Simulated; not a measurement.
# Na2O2Pt, r2SCAN: a self-consistent calculation at fixed positions

Program: an electronic-structure code (development build), plane waves with its own PAW datasets. The cell is disordered. It was generated, and needn't be a real material.

## Input

Lengths are in Å, energies in eV and positions fractional. Keys for the starting density, mixing and convergence are left out.

```yaml
crystal:
  lattice:
    - [3.88047, 0.188941, -0.600469]
    - [0.862442, 4.734818, 0.191027]
    - [-0.394482, 0.10126, 4.211735]
  atoms:
    - { symbol: Na, position: [0.010552, 0.857277, 0.581268] }
    - { symbol: Na, position: [0.317705, 0.248643, 0.239283] }
    - { symbol: O, position: [0.706045, 0.960376, 0.985381] }
    - { symbol: O, position: [0.780607, 0.488228, 0.341963] }
    - { symbol: Pt, position: [0.652153, 0.452594, 0.804242] }
kpoints:
  mp_grid: { grid: [5, 4, 5], shift: [0.5, 0.5, 0.5] }
magnetization:
  spin_polarized: false
scf:
  occupations: { method: fermi_dirac }
  lower_state_search: "off"
hamiltonian:
  pseudopotentials: { kind: paw }
  xc: r2scan
basis:
  ecutwfc: 500
```

## Result

- Free energy: -16648.6688 eV per cell, -3329.7338 eV per atom (its zero depends on the PAW datasets)
- Energy extrapolated to zero smearing: -16648.6529 eV per cell
- Valence electrons: 48
- k-points at the start of the run: 50
- Spin: not polarised

Electrons near each atom are the smooth valence density's integral over a sphere (radii in Å: Na 1.40, O 0.95, Pt 1.40). The spheres may overlap, only waves up to 11 Å⁻¹ are summed, and the values aren't ionic charges.

| Atom | Electrons |
|---|---|
| Na 1 | 8.41 |
| Na 2 | 8.51 |
| O 3 | 5.42 |
| O 4 | 5.54 |
| Pt 5 | 16.74 |

Long-wave Fourier components of the smooth valence density, as the integral over the cell of the density times exp(-iG·r), in electrons:

| h k l | d, Å | Re | Im |
|---|---|---|---|
| 0 1 0 | 4.675 | -9.06 | -4.97 |
| 0 0 1 | 4.082 | 0.94 | 5.09 |
| 1 0 0 | 3.705 | -3.49 | 13.0 |
| 1 1 0 | 3.310 | 4.68 | 0.27 |
| 0 1 1 | 3.248 | -6.89 | -9.04 |
| 1 0 -1 | 3.186 | 1.21 | 5.91 |
| 0 1 -1 | 2.927 | 6.28 | -1.15 |
| 1 1 -1 | 2.795 | -5.59 | -16.0 |
| 1 -1 0 | 2.618 | 11.0 | -16.4 |
| 1 -1 -1 | 2.495 | -5.75 | 7.56 |
| 1 0 1 | 2.446 | -17.6 | 3.88 |
| 1 1 1 | 2.393 | -1.52 | 13.6 |
| 0 2 0 | 2.337 | 6.30 | 12.6 |
| 1 2 0 | 2.229 | -8.09 | 19.5 |

This state isn't known to be the ground state.
